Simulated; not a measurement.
# Zr4As4, r2SCAN: a self-consistent calculation at fixed positions

Program: an electronic-structure code (development build), plane waves with its own PAW datasets. The cell is disordered. It was generated, and needn't be a real material.

## Input

Lengths are in Å, energies in eV and positions fractional. Keys for the starting density, mixing and convergence are left out.

```yaml
crystal:
  lattice:
    - [5.30522, 0.0239, -0.834245]
    - [-1.173647, 5.811668, 0.060252]
    - [-0.165694, 0.232896, 5.617257]
  atoms:
    - { symbol: Zr, position: [0.092163, 0.930246, 0.180459] }
    - { symbol: Zr, position: [0.915931, 0.628793, 0.614605] }
    - { symbol: Zr, position: [0.689481, 0.187845, 0.317615] }
    - { symbol: Zr, position: [0.480271, 0.98807, 0.821876] }
    - { symbol: As, position: [0.412178, 0.684829, 0.4672] }
    - { symbol: As, position: [0.276041, 0.287175, 0.487834] }
    - { symbol: As, position: [0.982971, 0.173705, 0.765269] }
    - { symbol: As, position: [0.050243, 0.472712, 0.087086] }
kpoints:
  mp_grid: { grid: [4, 3, 3], shift: [0.0, 0.5, 0.5] }
magnetization:
  spin_polarized: false
scf:
  occupations: { method: fermi_dirac }
  lower_state_search: "off"
hamiltonian:
  pseudopotentials: { kind: paw }
  xc: r2scan
basis:
  ecutwfc: 500
```

## Result

- Free energy: -36239.5068 eV per cell, -4529.9383 eV per atom (its zero depends on the PAW datasets)
- Energy extrapolated to zero smearing: -36239.4003 eV per cell
- Valence electrons: 108
- k-points at the start of the run: 19
- Spin: not polarised

Electrons near each atom are the smooth valence density's integral over a sphere (radii in Å: Zr 1.40, As 1.40). The spheres may overlap, only waves up to 11 Å⁻¹ are summed, and the values aren't ionic charges.

| Atom | Electrons |
|---|---|
| Zr 1 | 10.13 |
| Zr 2 | 9.98 |
| Zr 3 | 10.11 |
| Zr 4 | 10.03 |
| As 5 | 14.40 |
| As 6 | 14.52 |
| As 7 | 14.40 |
| As 8 | 14.24 |

Long-wave Fourier components of the smooth valence density, as its integral over the cell times exp(-iG·r), in electrons:

| h k l | d, Å | Re | Im |
|---|---|---|---|
| 0 1 0 | 5.817 | 0.19 | -11.9 |
| 0 0 1 | 5.527 | -16.3 | 0.03 |
| 1 0 0 | 5.187 | 15.1 | -15.1 |
| 1 -1 0 | 4.287 | -9.94 | 14.5 |
| 1 0 -1 | 4.168 | 22.5 | 4.21 |
| 0 1 1 | 4.051 | 10.0 | 5.38 |
| 0 1 -1 | 3.964 | 4.12 | -8.32 |
| 1 -1 -1 | 3.690 | -9.16 | -8.05 |
| 1 1 0 | 3.557 | -7.58 | -5.31 |
| 1 0 1 | 3.487 | 13.0 | 8.70 |
| 1 1 -1 | 3.150 | -16.0 | 7.25 |
| 1 -1 1 | 3.149 | -19.3 | 0.65 |
| 0 2 0 | 2.908 | -6.79 | -12.1 |
| 1 1 1 | 2.854 | 6.28 | -8.84 |

This state isn't known to be the ground state.
